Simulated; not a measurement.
# Zn2P2Ca, r2SCAN: a self-consistent calculation at fixed positions

Program: an electronic-structure code (development build), plane waves with its own PAW datasets. The cell is a known structure type with other elements put in, at an estimated volume, with no exact symmetry. It was generated, and needn't be a real material.

## Input

Lengths are in Å, energies in eV and positions fractional. Keys for the starting density, mixing and convergence are left out.

```yaml
crystal:
  lattice:
    - [1.93567275, 3.43268798, 0.02930875]
    - [-2.01945575, 3.48105979, 0.01752086]
    - [0.01995451, 0.04577176, 6.71855688]
  atoms:
    - { symbol: Zn, position: [0.354125, 0.31923, 0.635562] }
    - { symbol: Zn, position: [0.654158, 0.688886, 0.376784] }
    - { symbol: P, position: [0.336168, 0.329759, 0.260465] }
    - { symbol: P, position: [0.661902, 0.673923, 0.750128] }
    - { symbol: Ca, position: [0.984203, 0.009393, 0.99264] }
kpoints:
  mp_grid: { grid: [5, 5, 3], shift: [0.0, 0.5, 0.5] }
magnetization:
  spin_polarized: false
scf:
  occupations: { method: fermi_dirac }
  lower_state_search: "off"
hamiltonian:
  pseudopotentials: { kind: paw }
  xc: r2scan
basis:
  ecutwfc: 500
```

## Result

- Free energy: -9995.4516 eV per cell, -1999.0903 eV per atom (its zero depends on the PAW datasets)
- Energy extrapolated to zero smearing: -9995.4516 eV per cell
- Valence electrons: 44
- k-points at the start of the run: 38
- Spin: not polarised

Electrons near each atom are the smooth valence density's integral over a sphere (radii in Å: Zn 1.40, P 1.39, Ca 1.40). The spheres may overlap, only waves up to 11 Å⁻¹ are summed, and the values aren't ionic charges.

| Atom | Electrons |
|---|---|
| Zn 1 | 11.41 |
| Zn 2 | 11.40 |
| P 3 | 4.71 |
| P 4 | 4.76 |
| Ca 5 | 8.51 |

Long-wave Fourier components of the smooth valence density, as its integral over the cell times exp(-iG·r), in electrons:

| h k l | d, Å | Re | Im |
|---|---|---|---|
| 0 0 1 | 6.718 | -6.78 | 0.97 |
| 0 1 0 | 3.469 | -3.24 | -0.16 |
| 1 1 0 | 3.456 | -5.40 | 0.73 |
| 1 0 0 | 3.397 | -6.85 | 0.88 |
| 0 0 2 | 3.359 | 0.51 | 0.97 |
| 1 1 1 | 3.090 | 4.44 | 0.78 |
| 0 1 1 | 3.084 | 18.4 | -0.95 |
| 0 1 -1 | 3.080 | 2.47 | -0.61 |
| 1 1 -1 | 3.056 | 19.0 | -0.33 |
| 1 0 1 | 3.046 | 19.2 | -0.17 |
| 1 0 -1 | 3.017 | 5.70 | 0.39 |
| 1 1 2 | 2.425 | 18.5 | -1.15 |
| 0 1 2 | 2.415 | -7.59 | 1.43 |
| 0 1 -2 | 2.411 | 19.1 | 0.07 |

This state isn't known to be the ground state.
